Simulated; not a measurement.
# GdH2, a composed functional: a self-consistent calculation at fixed positions

Program: an electronic-structure code (development build), plane waves with its own PAW datasets. The cell is strained, with displaced atoms. It was generated, and needn't be a real material.

## Input

Lengths are in Å, energies in eV and positions fractional. Keys for the starting density, mixing and convergence are left out.

```yaml
crystal:
  lattice:
    - [0.057004, 2.553106, 2.607131]
    - [2.68017, 0.016986, 2.647149]
    - [2.64334, 2.556294, 0.053816]
  atoms:
    - { symbol: Gd, position: [0.000536, 0.009205, 0.973689] }
    - { symbol: H, position: [0.270766, 0.209646, 0.289931] }
    - { symbol: H, position: [0.743835, 0.753295, 0.728385] }
kpoints:
  mp_grid: { grid: [6, 6, 6], shift: [0.0, 0.5, 0.0] }
magnetization:
  spin_polarized: false
scf:
  occupations: { method: cold, width: 0.0135 }
  lower_state_search: "off"
hamiltonian:
  pseudopotentials: { kind: paw }
  xc: { exchange: { slater: 0.66, b88: 0.34 }, correlation: pbe }
basis:
  ecutwfc: 420
```

## Result

- Free energy: -9183.2434 eV per cell, -3061.0811 eV per atom (its zero depends on the PAW datasets)
- Energy extrapolated to zero smearing: -9183.2432 eV per cell
- Valence electrons: 20
- k-points at the start of the run: 108
- Spin: not polarised

Electrons near each atom are the smooth valence density's integral over a sphere (radii in Å: Gd 1.40, H 0.66). The spheres may overlap, only waves up to 11 Å⁻¹ are summed, and the values aren't ionic charges.

| Atom | Electrons |
|---|---|
| Gd 1 | 15.92 |
| H 2 | 0.67 |
| H 3 | 0.66 |

Long-wave Fourier components of the smooth valence density, as the integral over the cell of the density times exp(-iG·r), in electrons:

| h k l | d, Å | Re | Im |
|---|---|---|---|
| 1 1 1 | 3.042 | 10.8 | 1.11 |
| 0 1 0 | 3.015 | 10.7 | -0.58 |
| 0 0 1 | 2.960 | 9.94 | 1.71 |
| 1 0 0 | 2.956 | 10.2 | -0.03 |
| 0 1 1 | 2.632 | 7.95 | 0.93 |
| 1 1 0 | 2.599 | 7.89 | -0.66 |
| 1 0 1 | 2.546 | 7.68 | 1.59 |
| 1 2 1 | 1.883 | 6.81 | 0.38 |
| 1 1 2 | 1.837 | 6.26 | 1.49 |
| 2 1 1 | 1.823 | 6.38 | 0.54 |
| 1 -1 0 | 1.823 | 6.38 | 0.19 |
| 1 0 -1 | 1.817 | 6.30 | -0.93 |
| 0 1 -1 | 1.814 | 6.17 | -1.11 |
| 1 2 2 | 1.600 | 4.08 | 0.89 |

This state isn't known to be the ground state. Spin polarisation was switched off, and a magnetic state may lie much lower.
